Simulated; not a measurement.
# Br2NOSc2, PBE: a self-consistent calculation at fixed positions

Program: an electronic-structure code (development build), plane waves with its own PAW datasets. The cell is a crystal's, with a point defect. It was generated, and needn't be a real material.

## Input

Lengths are in Å, energies in eV and positions fractional. Keys for the starting density, mixing and convergence are left out.

```yaml
crystal:
  lattice:
    - [3.492485, 0.023805, -0.000156]
    - [0.026513, 3.930038, 0.063175]
    - [-0.000383, 0.138995, 8.440156]
  atoms:
    - { symbol: Br, position: [0.240783, 0.30021, 0.171765] }
    - { symbol: Br, position: [0.771997, 0.752652, 0.819807] }
    - { symbol: "N", position: [0.703397, 0.73043, 0.48847] }
    - { symbol: O, position: [0.267383, 0.246454, 0.53956] }
    - { symbol: Sc, position: [0.720788, 0.243765, 0.418382] }
    - { symbol: Sc, position: [0.207142, 0.751887, 0.607037] }
kpoints:
  mp_grid: { grid: [5, 5, 2], shift: [0.0, 0.5, 0.5] }
magnetization:
  spin_polarized: false
scf:
  occupations: { method: fermi_dirac }
  lower_state_search: "off"
hamiltonian:
  pseudopotentials: { kind: paw }
  xc: pbe
basis:
  ecutwfc: 420
```

## Result

- Free energy: -10796.9728 eV per cell, -1799.4955 eV per atom (its zero depends on the PAW datasets)
- Energy extrapolated to zero smearing: -10796.8891 eV per cell
- Valence electrons: 47
- k-points at the start of the run: 25
- Spin: not polarised

Electrons near each atom are the smooth valence density's integral over a sphere (radii in Å: Br 1.40, N 1.02, O 0.95, Sc 1.40). The spheres may overlap, only waves up to 11 Å⁻¹ are summed, and the values aren't ionic charges.

| Atom | Electrons |
|---|---|
| Br 1 | 6.05 |
| Br 2 | 6.19 |
| N 3 | 4.98 |
| O 4 | 5.82 |
| Sc 5 | 10.36 |
| Sc 6 | 10.49 |

Long-wave Fourier components of the smooth valence density, as its integral over the cell times exp(-iG·r), in electrons:

| h k l | d, Å | Re | Im |
|---|---|---|---|
| 0 0 1 | 8.437 | -21.4 | 2.54 |
| 0 0 2 | 4.218 | 9.40 | -3.17 |
| 0 1 0 | 3.928 | -1.22 | -0.76 |
| 0 1 1 | 3.606 | -13.6 | 2.49 |
| 0 1 -1 | 3.518 | 12.4 | 0.34 |
| 1 0 0 | 3.492 | -0.34 | -1.07 |
| 1 0 -1 | 3.227 | -1.30 | -1.76 |
| 1 0 1 | 3.226 | 4.32 | 2.10 |
| 0 1 2 | 2.923 | 4.90 | -1.97 |
| 0 1 -2 | 2.829 | -4.41 | -3.30 |
| 0 0 3 | 2.812 | -9.05 | 1.24 |
| 1 0 -2 | 2.691 | 14.4 | 3.03 |
| 1 0 2 | 2.689 | -18.1 | -1.33 |
| 1 1 0 | 2.628 | -0.20 | 2.69 |

This state isn't known to be the ground state.
